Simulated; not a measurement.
# Rh3B2Zr, PBE: a self-consistent calculation at fixed positions

Program: an electronic-structure code (development build), plane waves with its own PAW datasets. The cell is a known structure type with other elements put in, at an estimated volume. It was generated, and needn't be a real material.

## Input

Lengths are in Å, energies in eV and positions fractional. Keys for the starting density, mixing and convergence are left out.

```yaml
crystal:
  lattice:
    - [2.465532, 4.270426, 0.0]
    - [-2.465532, 4.270426, 0.0]
    - [0.0, 0.0, 3.056544]
  atoms:
    - { symbol: Rh, position: [0.5, 0.5, 0.5] }
    - { symbol: Rh, position: [0.5, 0.0, 0.5] }
    - { symbol: Rh, position: [0.0, 0.5, 0.5] }
    - { symbol: B, position: [0.3333, 0.3334, 0.0] }
    - { symbol: B, position: [0.6666, 0.6667, 0.0] }
    - { symbol: Zr, position: [0.0, 0.0, 0.0] }
kpoints:
  mp_grid: { grid: [4, 4, 6], shift: [0.0, 0.0, 0.5] }
magnetization:
  spin_polarized: false
scf:
  occupations: { method: fermi_dirac }
  lower_state_search: "off"
hamiltonian:
  pseudopotentials: { kind: paw }
  xc: pbe
basis:
  ecutwfc: 420
```

## Result

- Free energy: -23705.9158 eV per cell, -3950.9860 eV per atom (its zero depends on the PAW datasets)
- Energy extrapolated to zero smearing: -23705.8681 eV per cell
- Valence electrons: 69
- k-points at the start of the run: 21
- Spin: not polarised

Electrons near each atom are the smooth valence density's integral over a sphere (radii in Å: Rh 1.40, B 1.15, Zr 1.40). The spheres may overlap, only waves up to 11 Å⁻¹ are summed, and the values aren't ionic charges.

| Atom | Electrons |
|---|---|
| Rh 1 | 17.37 |
| Rh 2 | 17.36 |
| Rh 3 | 17.36 |
| B 4 | 3.55 |
| B 5 | 3.55 |
| Zr 6 | 10.22 |

Long-wave Fourier components of the smooth valence density, as its integral over the cell times exp(-iG·r), in electrons:

| h k l | d, Å | Re | Im |
|---|---|---|---|
| 0 1 0 | 4.270 | -7.18 | 0.00 |
| 1 0 0 | 4.270 | -7.18 | 0.00 |
| 1 1 0 | 4.270 | -7.17 | 0.00 |
| 0 0 1 | 3.057 | -23.8 | 0.00 |
| 0 1 1 | 2.486 | 12.5 | 0.00 |
| 0 1 -1 | 2.486 | 12.5 | 0.00 |
| 1 0 1 | 2.486 | 12.5 | 0.00 |
| 1 0 -1 | 2.486 | 12.5 | 0.00 |
| 1 1 1 | 2.486 | 12.5 | 0.00 |
| 1 1 -1 | 2.486 | 12.5 | 0.00 |
| 1 -1 0 | 2.466 | -2.44 | 0.00 |
| 1 2 0 | 2.466 | -2.44 | 0.00 |
| 2 1 0 | 2.466 | -2.44 | 0.00 |
| 0 2 0 | 2.135 | 24.9 | 0.00 |

This state isn't known to be the ground state.
